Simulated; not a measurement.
# Re2Ag2O8Cu, a composed functional: a self-consistent calculation at fixed positions

Program: an electronic-structure code (development build), plane waves with its own PAW datasets. The cell is a crystal's, with a point defect. It was generated, and needn't be a real material.

## Input

Lengths are in Å, energies in eV and positions fractional. Keys for the starting density, mixing and convergence are left out.

```yaml
crystal:
  lattice:
    - [-0.005376, 5.625987, 0.130845]
    - [5.749801, -0.005376, 0.017766]
    - [2.852714, 2.666694, -6.047846]
  atoms:
    - { symbol: Re, position: [0.392236, 0.147807, 0.745418] }
    - { symbol: Re, position: [0.616566, 0.87002, 0.269391] }
    - { symbol: Ag, position: [0.139179, 0.336943, 0.251661] }
    - { symbol: Ag, position: [0.870756, 0.610974, 0.763083] }
    - { symbol: O, position: [0.403577, 0.261669, 0.943905] }
    - { symbol: O, position: [0.780076, 0.66691, 0.402099] }
    - { symbol: O, position: [0.152591, 0.806001, 0.923053] }
    - { symbol: O, position: [0.325615, 0.924665, 0.418204] }
    - { symbol: O, position: [0.592292, 0.742403, 0.085814] }
    - { symbol: O, position: [0.225166, 0.319013, 0.5838] }
    - { symbol: O, position: [0.836949, 0.221501, 0.065064] }
    - { symbol: O, position: [0.694813, 0.072136, 0.587961] }
    - { symbol: Cu, position: [0.919664, 0.12092, 0.708138] }
kpoints:
  mp_grid: { grid: [4, 4, 3], shift: [0.5, 0.5, 0.0] }
magnetization:
  spin_polarized: false
scf:
  occupations: { method: fermi_dirac }
  lower_state_search: "off"
hamiltonian:
  pseudopotentials: { kind: paw }
  xc: { exchange: r2scan, correlation: pbe }
basis:
  ecutwfc: 500
```

## Result

- Free energy: -48134.6644 eV per cell, -3702.6665 eV per atom (its zero depends on the PAW datasets)
- Energy extrapolated to zero smearing: -48134.5761 eV per cell
- Valence electrons: 135
- k-points at the start of the run: 24
- Spin: not polarised

Electrons near each atom are the smooth valence density's integral over a sphere (radii in Å: Re 1.40, Ag 1.40, O 0.95, Cu 1.40). The spheres may overlap, only waves up to 11 Å⁻¹ are summed, and the values aren't ionic charges.

| Atom | Electrons |
|---|---|
| Re 1 | 14.55 |
| Re 2 | 15.05 |
| Ag 3 | 17.72 |
| Ag 4 | 17.74 |
| O 5 | 5.68 |
| O 6 | 5.81 |
| O 7 | 5.51 |
| O 8 | 5.78 |
| O 9 | 5.69 |
| O 10 | 5.88 |
| O 11 | 5.54 |
| O 12 | 5.75 |
| Cu 13 | 19.15 |

Long-wave Fourier components of the smooth valence density, as its integral over the cell times exp(-iG·r), in electrons:

| h k l | d, Å | Re | Im |
|---|---|---|---|
| 0 0 1 | 6.117 | -3.89 | 16.2 |
| 0 1 0 | 5.216 | 13.4 | -16.4 |
| 1 0 0 | 5.201 | 13.4 | 8.36 |
| 0 1 1 | 5.191 | 4.99 | 10.9 |
| 1 0 1 | 5.020 | -12.2 | 14.1 |
| 1 -1 0 | 4.024 | 8.56 | 13.9 |
| 1 1 1 | 4.015 | -3.64 | 17.7 |
| 1 1 0 | 3.417 | -34.3 | -6.87 |
| 1 -1 -1 | 3.407 | -32.4 | -6.24 |
| 1 0 -1 | 3.377 | 7.29 | -15.6 |
| 0 1 -1 | 3.336 | -16.4 | -5.04 |
| 1 -1 1 | 3.318 | 28.0 | -7.26 |
| 0 1 2 | 3.316 | -19.2 | 3.97 |
| 1 1 2 | 3.300 | 30.9 | -5.16 |

This state isn't known to be the ground state.
